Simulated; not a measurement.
# Se4Sb4I4, a composed functional: a self-consistent calculation at fixed positions

Program: an electronic-structure code (development build), plane waves with its own PAW datasets. The cell is a known structure type with other elements put in, at an estimated volume, with no exact symmetry. It was generated, and needn't be a real material.

## Input

Lengths are in Å, energies in eV and positions fractional. Keys for the starting density, mixing and convergence are left out.

```yaml
crystal:
  lattice:
    - [8.88896813, -0.06092979, -0.18180891]
    - [-0.07244352, 10.64757998, -0.00869721]
    - [-0.0874905, -0.00352015, 4.34528656]
  atoms:
    - { symbol: Se, position: [0.855048, 0.059958, 0.26176] }
    - { symbol: Se, position: [0.16234, 0.963773, 0.799358] }
    - { symbol: Se, position: [0.357456, 0.451184, 0.193348] }
    - { symbol: Se, position: [0.676969, 0.55108, 0.732826] }
    - { symbol: Sb, position: [0.091697, 0.116093, 0.250466] }
    - { symbol: Sb, position: [0.917606, 0.871865, 0.713039] }
    - { symbol: Sb, position: [0.61826, 0.339853, 0.245633] }
    - { symbol: Sb, position: [0.359568, 0.619736, 0.769529] }
    - { symbol: I, position: [0.485256, 0.836675, 0.261398] }
    - { symbol: I, position: [0.472769, 0.151925, 0.73864] }
    - { symbol: I, position: [0.990043, 0.686294, 0.258847] }
    - { symbol: I, position: [0.990194, 0.302015, 0.71381] }
kpoints:
  mp_grid: { grid: [2, 2, 4], shift: [0.5, 0.5, 0.0] }
magnetization:
  spin_polarized: false
scf:
  occupations: { method: cold, width: 0.0151 }
  lower_state_search: "off"
hamiltonian:
  pseudopotentials: { kind: paw }
  xc: { exchange: r2scan, correlation: pbesol }
basis:
  ecutwfc: 500
```

## Result

- Free energy: -78121.9779 eV per cell, -6510.1648 eV per atom (its zero depends on the PAW datasets)
- Energy extrapolated to zero smearing: -78121.9779 eV per cell
- Valence electrons: 192
- k-points at the start of the run: 8
- Spin: not polarised

Electrons near each atom are the smooth valence density's integral over a sphere (radii in Å: Se 1.40, Sb 1.40, I 1.40). The spheres may overlap, only waves up to 11 Å⁻¹ are summed, and the values aren't ionic charges.

| Atom | Electrons |
|---|---|
| Se 1 | 15.37 |
| Se 2 | 15.23 |
| Se 3 | 15.06 |
| Se 4 | 14.78 |
| Sb 5 | 13.23 |
| Sb 6 | 12.96 |
| Sb 7 | 12.73 |
| Sb 8 | 12.77 |
| I 9 | 15.04 |
| I 10 | 15.04 |
| I 11 | 15.09 |
| I 12 | 15.10 |

Long-wave Fourier components of the smooth valence density, as its integral over the cell times exp(-iG·r), in electrons:

| h k l | d, Å | Re | Im |
|---|---|---|---|
| 0 1 0 | 10.647 | 8.75 | -3.29 |
| 1 0 0 | 8.883 | 5.81 | -3.35 |
| 1 -1 0 | 6.867 | 27.4 | -5.30 |
| 1 1 0 | 6.775 | 34.3 | -2.87 |
| 0 2 0 | 5.323 | 9.43 | -7.09 |
| 1 -2 0 | 4.594 | -1.73 | -1.46 |
| 1 2 0 | 4.539 | -7.74 | -10.6 |
| 2 0 0 | 4.441 | 40.0 | 12.6 |
| 0 0 1 | 4.343 | -0.26 | -0.57 |
| 2 -1 0 | 4.119 | 28.0 | 0.16 |
| 2 1 0 | 4.079 | 0.01 | -4.44 |
| 0 1 -1 | 4.024 | -0.57 | 2.06 |
| 0 1 1 | 4.018 | -4.67 | -1.39 |
| 1 0 -1 | 3.965 | -10.6 | -12.0 |

This state isn't known to be the ground state.
